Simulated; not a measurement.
# O7Al4Ca2, r2SCAN: a self-consistent calculation at fixed positions

Program: an electronic-structure code (development build), plane waves with its own PAW datasets. The cell is a crystal's, with a point defect. It was generated, and needn't be a real material.

## Input

Lengths are in Å, energies in eV and positions fractional. Keys for the starting density, mixing and convergence are left out.

```yaml
crystal:
  lattice:
    - [5.494003, -0.057371, -0.001849]
    - [-0.038854, 3.627262, 0.009271]
    - [-1.376634, 0.031396, 6.652009]
  atoms:
    - { symbol: O, position: [0.635486, 0.247658, 0.072607] }
    - { symbol: O, position: [0.362104, 0.743288, 0.936659] }
    - { symbol: O, position: [0.129205, 0.235955, 0.057208] }
    - { symbol: Al, position: [0.341976, 0.237887, 0.876728] }
    - { symbol: Al, position: [0.671268, 0.746488, 0.120648] }
    - { symbol: Ca, position: [0.747802, 0.236135, 0.432395] }
    - { symbol: Ca, position: [0.264927, 0.797076, 0.576419] }
    - { symbol: O, position: [0.543161, 0.246331, 0.680584] }
    - { symbol: O, position: [0.444893, 0.759343, 0.290303] }
    - { symbol: O, position: [0.064104, 0.233434, 0.695161] }
    - { symbol: O, position: [0.93171, 0.749767, 0.307956] }
    - { symbol: Al, position: [0.825618, 0.227577, 0.877653] }
    - { symbol: Al, position: [0.178521, 0.766948, 0.129853] }
kpoints:
  mp_grid: { grid: [4, 5, 3], shift: [0.5, 0.0, 0.0] }
magnetization:
  spin_polarized: false
scf:
  occupations: { method: cold, width: 0.0113 }
  lower_state_search: "off"
hamiltonian:
  pseudopotentials: { kind: paw }
  xc: r2scan
basis:
  ecutwfc: 500
```

## Result

- Free energy: -9803.9219 eV per cell, -754.1478 eV per atom (its zero depends on the PAW datasets)
- Energy extrapolated to zero smearing: -9803.9219 eV per cell
- Valence electrons: 74
- k-points at the start of the run: 30
- Spin: not polarised

Electrons near each atom are the smooth valence density's integral over a sphere (radii in Å: O 0.95, Al 1.40, Ca 1.40). The spheres may overlap, only waves up to 11 Å⁻¹ are summed, and the values aren't ionic charges.

| Atom | Electrons |
|---|---|
| O 1 | 6.04 |
| O 2 | 6.06 |
| O 3 | 6.01 |
| Al 4 | 4.82 |
| Al 5 | 4.64 |
| Ca 6 | 8.80 |
| Ca 7 | 8.82 |
| O 8 | 5.88 |
| O 9 | 5.96 |
| O 10 | 5.90 |
| O 11 | 5.91 |
| Al 12 | 3.56 |
| Al 13 | 4.65 |

Long-wave Fourier components of the smooth valence density, as its integral over the cell times exp(-iG·r), in electrons:

| h k l | d, Å | Re | Im |
|---|---|---|---|
| 0 0 1 | 6.652 | -1.41 | -2.18 |
| 1 0 0 | 5.379 | -4.84 | -4.12 |
| 1 0 -1 | 4.671 | -11.6 | -2.95 |
| 1 0 1 | 3.821 | 6.54 | -4.79 |
| 0 1 0 | 3.627 | 4.02 | -4.94 |
| 0 0 2 | 3.326 | 2.89 | -5.05 |
| 0 1 1 | 3.191 | 6.85 | -2.33 |
| 0 1 -1 | 3.177 | -10.5 | -3.70 |
| 1 0 -2 | 3.127 | 5.43 | -1.61 |
| 1 -1 0 | 3.035 | -13.4 | 1.81 |
| 1 1 0 | 2.980 | 13.8 | -4.85 |
| 1 -1 -1 | 2.894 | 7.19 | 4.48 |
| 1 1 -1 | 2.836 | -7.76 | -3.46 |
| 2 0 -1 | 2.690 | -1.63 | -4.42 |

This state isn't known to be the ground state.
